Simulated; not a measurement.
# Ba2NiMoCl6, PBE: a self-consistent calculation at fixed positions

Program: an electronic-structure code (development build), plane waves with its own PAW datasets. The cell is a known structure type with other elements put in, then strained and with its atoms displaced. It was generated, and needn't be a real material.

## Input

Lengths are in Å, energies in eV and positions fractional. Keys for the starting density, mixing and convergence are left out.

```yaml
crystal:
  lattice:
    - [-0.146276, 5.125268, 4.621672]
    - [4.748965, -0.01227, 4.487665]
    - [4.814488, 5.056784, -0.077792]
  atoms:
    - { symbol: Ba, position: [0.283623, 0.295531, 0.242033] }
    - { symbol: Ba, position: [0.742193, 0.693493, 0.818762] }
    - { symbol: Ni, position: [0.986693, 0.036343, 0.94179] }
    - { symbol: Mo, position: [0.536434, 0.469535, 0.507639] }
    - { symbol: Cl, position: [0.745439, 0.268621, 0.298896] }
    - { symbol: Cl, position: [0.230942, 0.685694, 0.343663] }
    - { symbol: Cl, position: [0.244177, 0.812053, 0.66195] }
    - { symbol: Cl, position: [0.757275, 0.314941, 0.698172] }
    - { symbol: Cl, position: [0.27627, 0.202263, 0.733293] }
    - { symbol: Cl, position: [0.733178, 0.741339, 0.240083] }
kpoints:
  mp_grid: { grid: [3, 3, 3], shift: [0.5, 0.0, 0.5] }
magnetization:
  spin_polarized: false
scf:
  occupations: { method: fermi_dirac }
  lower_state_search: "off"
hamiltonian:
  pseudopotentials: { kind: paw }
  xc: pbe
basis:
  ecutwfc: 420
```

## Result

- Free energy: -29179.5483 eV per cell, -2917.9548 eV per atom (its zero depends on the PAW datasets)
- Energy extrapolated to zero smearing: -29179.3887 eV per cell
- Valence electrons: 94
- k-points at the start of the run: 14
- Spin: not polarised

Electrons near each atom are the smooth valence density's integral over a sphere (radii in Å: Ba 1.40, Ni 1.38, Mo 1.40, Cl 1.28). The spheres may overlap, only waves up to 11 Å⁻¹ are summed, and the values aren't ionic charges.

| Atom | Electrons |
|---|---|
| Ba 1 | 7.36 |
| Ba 2 | 7.35 |
| Ni 3 | 17.51 |
| Mo 4 | 13.76 |
| Cl 5 | 6.69 |
| Cl 6 | 6.34 |
| Cl 7 | 6.33 |
| Cl 8 | 6.55 |
| Cl 9 | 6.41 |
| Cl 10 | 6.47 |

Long-wave Fourier components of the smooth valence density, as its integral over the cell times exp(-iG·r), in electrons:

| h k l | d, Å | Re | Im |
|---|---|---|---|
| 1 0 0 | 5.721 | 2.77 | 4.20 |
| 0 0 1 | 5.619 | -3.10 | 5.86 |
| 0 1 0 | 5.502 | -1.26 | -6.16 |
| 1 1 1 | 5.488 | 4.47 | 4.18 |
| 1 0 1 | 5.096 | 23.8 | 10.6 |
| 0 1 1 | 4.851 | 25.3 | 8.37 |
| 1 1 0 | 4.590 | 24.7 | -5.70 |
| 1 -1 0 | 3.542 | 22.6 | -4.75 |
| 1 1 2 | 3.486 | 22.9 | 7.39 |
| 2 1 1 | 3.430 | 21.4 | -2.67 |
| 1 0 -1 | 3.411 | 21.7 | -1.90 |
| 0 1 -1 | 3.392 | 20.3 | -8.41 |
| 1 2 1 | 3.262 | 21.8 | -1.71 |
| 2 0 1 | 3.065 | 8.24 | 11.3 |

This state isn't known to be the ground state.
